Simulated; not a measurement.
# NiBr2, PBE: a self-consistent calculation at fixed positions

Program: an electronic-structure code (development build), plane waves with its own PAW datasets. The cell is strained, with displaced atoms. It was generated, and needn't be a real material.

## Input

Lengths are in Å, energies in eV and positions fractional. Keys for the starting density, mixing and convergence are left out.

```yaml
crystal:
  lattice:
    - [3.693453, 0.000422, 0.0027]
    - [-1.846361, 3.225968, -0.009945]
    - [-1.842171, 1.058886, 6.084792]
  atoms:
    - { symbol: Ni, position: [0.987499, 0.029381, 0.028731] }
    - { symbol: Br, position: [0.307091, 0.757984, 0.725551] }
    - { symbol: Br, position: [0.704844, 0.128897, 0.310521] }
kpoints:
  mp_grid: { grid: [6, 6, 3], shift: [0.5, 0.0, 0.0] }
magnetization:
  spin_polarized: false
scf:
  occupations: { method: fermi_dirac, width: 0.058 }
  lower_state_search: "off"
hamiltonian:
  pseudopotentials: { kind: paw }
  xc: pbe
basis:
  ecutwfc: 420
```

## Result

- Free energy: -11405.7455 eV per cell, -3801.9152 eV per atom (its zero depends on the PAW datasets)
- Energy extrapolated to zero smearing: -11405.7152 eV per cell
- Valence electrons: 32
- k-points at the start of the run: 54
- Spin: not polarised

Electrons near each atom are the smooth valence density's integral over a sphere (radii in Å: Ni 1.38, Br 1.40). The spheres may overlap, only waves up to 11 Å⁻¹ are summed, and the values aren't ionic charges.

| Atom | Electrons |
|---|---|
| Ni 1 | 17.04 |
| Br 2 | 5.96 |
| Br 3 | 5.99 |

Long-wave Fourier components of the smooth valence density, as the integral over the cell of the density times exp(-iG·r), in electrons:

| h k l | d, Å | Re | Im |
|---|---|---|---|
| 0 0 1 | 6.089 | 13.4 | -2.62 |
| 0 1 0 | 3.180 | 15.9 | -1.69 |
| 1 0 0 | 3.157 | 11.8 | 1.17 |
| 1 -1 -1 | 3.155 | 13.5 | 5.63 |
| 0 0 2 | 3.045 | 7.78 | -3.70 |
| 0 1 1 | 3.037 | 7.21 | -6.25 |
| 1 -1 0 | 3.028 | 7.87 | 5.75 |
| 1 0 -1 | 3.026 | 8.35 | 3.14 |
| 0 1 -1 | 2.642 | 15.7 | 1.42 |
| 1 0 1 | 2.622 | 16.7 | -1.91 |
| 1 -1 -2 | 2.619 | 13.9 | 6.81 |
| 1 -1 1 | 2.414 | 13.0 | 0.50 |
| 0 1 2 | 2.412 | 10.6 | -6.25 |
| 1 0 -2 | 2.411 | 13.4 | 5.61 |

This state isn't known to be the ground state. Spin polarisation was switched off, and a magnetic state may lie much lower.
